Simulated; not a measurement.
# CuO2Ca2Cl2, r2SCAN +U with spin-orbit coupling: a self-consistent calculation at fixed positions

Program: an electronic-structure code (development build), plane waves with its own PAW datasets. The cell matches entry 2002174 of the Crystallography Open Database, at 0.988 times its volume per atom.

## Input

Lengths are in Å, energies in eV and positions fractional. Keys for the starting density, mixing and convergence are left out.

```yaml
crystal:
  lattice:
    - [0.0, 3.850292, 0.0]
    - [3.850292, 0.0, 0.0]
    - [1.925146, 1.925146, -7.457078]
  atoms:
    - { symbol: Cu, position: [0.0, 0.0, 0.0], spin: 1, spin_axis: [0.0, 1.0, 0.0] }
    - { symbol: O, position: [0.5, 0.0, 0.0] }
    - { symbol: O, position: [0.0, 0.5, 0.0] }
    - { symbol: Ca, position: [0.3957, 0.3957, 0.2086] }
    - { symbol: Ca, position: [0.6043, 0.6043, 0.7914] }
    - { symbol: Cl, position: [0.1826, 0.1826, 0.6348] }
    - { symbol: Cl, position: [0.8174, 0.8174, 0.3652] }
kpoints:
  mp_grid: { grid: [5, 5, 3], shift: [0.0, 0.0, 0.0] }
magnetization:
  noncollinear: true
  spin_orbit: true
scf:
  occupations: { method: fermi_dirac }
hamiltonian:
  pseudopotentials: { kind: paw_fr }
  xc: r2scan
  hubbard:
    projectors: all-electron-ortho-atomic
    sites: [{ species: Cu, l: d, u: 2.84, j: 0.67 }]
basis:
  ecutwfc: 500
```

## Result

- Free energy: -13585.7808 eV per cell, -1940.8258 eV per atom (its zero depends on the PAW datasets)
- Energy extrapolated to zero smearing: -13585.7752 eV per cell
- Valence electrons: 65
- k-points at the start of the run: 38
- Spin: spinor wavefunctions
- Total spin moment of the cell: about (0.0, 0.7, 0.0) μB

Electrons near each atom are the smooth valence density's integral over a sphere (radii in Å: Cu 1.40, O 0.95, Ca 1.40, Cl 1.28). The spheres may overlap, only waves up to 11 Å⁻¹ are summed, and the values aren't ionic charges. The spin moments are the program's own, under a smooth weight round each atom that overlaps its neighbours', so an atom can show some of a neighbour's spin and they needn't add up to the total.

| Atom | Electrons | Spin moment (x, y, z), μB |
|---|---|---|
| Cu 1 | 19.31 | 0.00, 0.52, 0.00 |
| O 2 | 5.74 | 0.00, 0.13, 0.00 |
| O 3 | 5.74 | 0.00, 0.13, 0.00 |
| Ca 4 | 8.45 | 0.00, 0.00, 0.00 |
| Ca 5 | 8.45 | 0.00, 0.00, 0.00 |
| Cl 6 | 6.29 | 0.00, 0.00, 0.00 |
| Cl 7 | 6.29 | 0.00, 0.00, 0.00 |

Eigenvalues of the Hubbard occupation matrices (spin and orbital together):

- Cu 1 3d: 0.49 0.94 0.97 0.98 1.00 1.00 1.00 1.00 1.00 1.00

Long-wave Fourier components of the smooth valence density, as its integral over the cell times exp(-iG·r), in electrons:

| h k l | d, Å | Re | Im |
|---|---|---|---|
| 0 0 1 | 7.457 | 25.8 | 0.00 |
| 0 0 2 | 3.728 | 13.4 | 0.00 |
| 0 1 0 | 3.728 | 9.04 | 0.00 |
| 1 0 0 | 3.728 | 9.04 | 0.00 |
| 0 1 1 | 3.728 | 9.04 | 0.00 |
| 1 0 1 | 3.728 | 9.04 | 0.00 |
| 0 1 2 | 3.044 | 11.9 | 0.00 |
| 0 1 -1 | 3.044 | 11.9 | 0.00 |
| 1 0 2 | 3.044 | 11.9 | 0.00 |
| 1 0 -1 | 3.044 | 11.9 | 0.00 |
| 1 1 1 | 2.723 | 21.7 | 0.00 |
| 1 -1 0 | 2.723 | 21.7 | 0.00 |
| 1 1 0 | 2.557 | 4.28 | 0.00 |
| 1 1 2 | 2.557 | 4.28 | 0.00 |

This state isn't known to be the ground state.
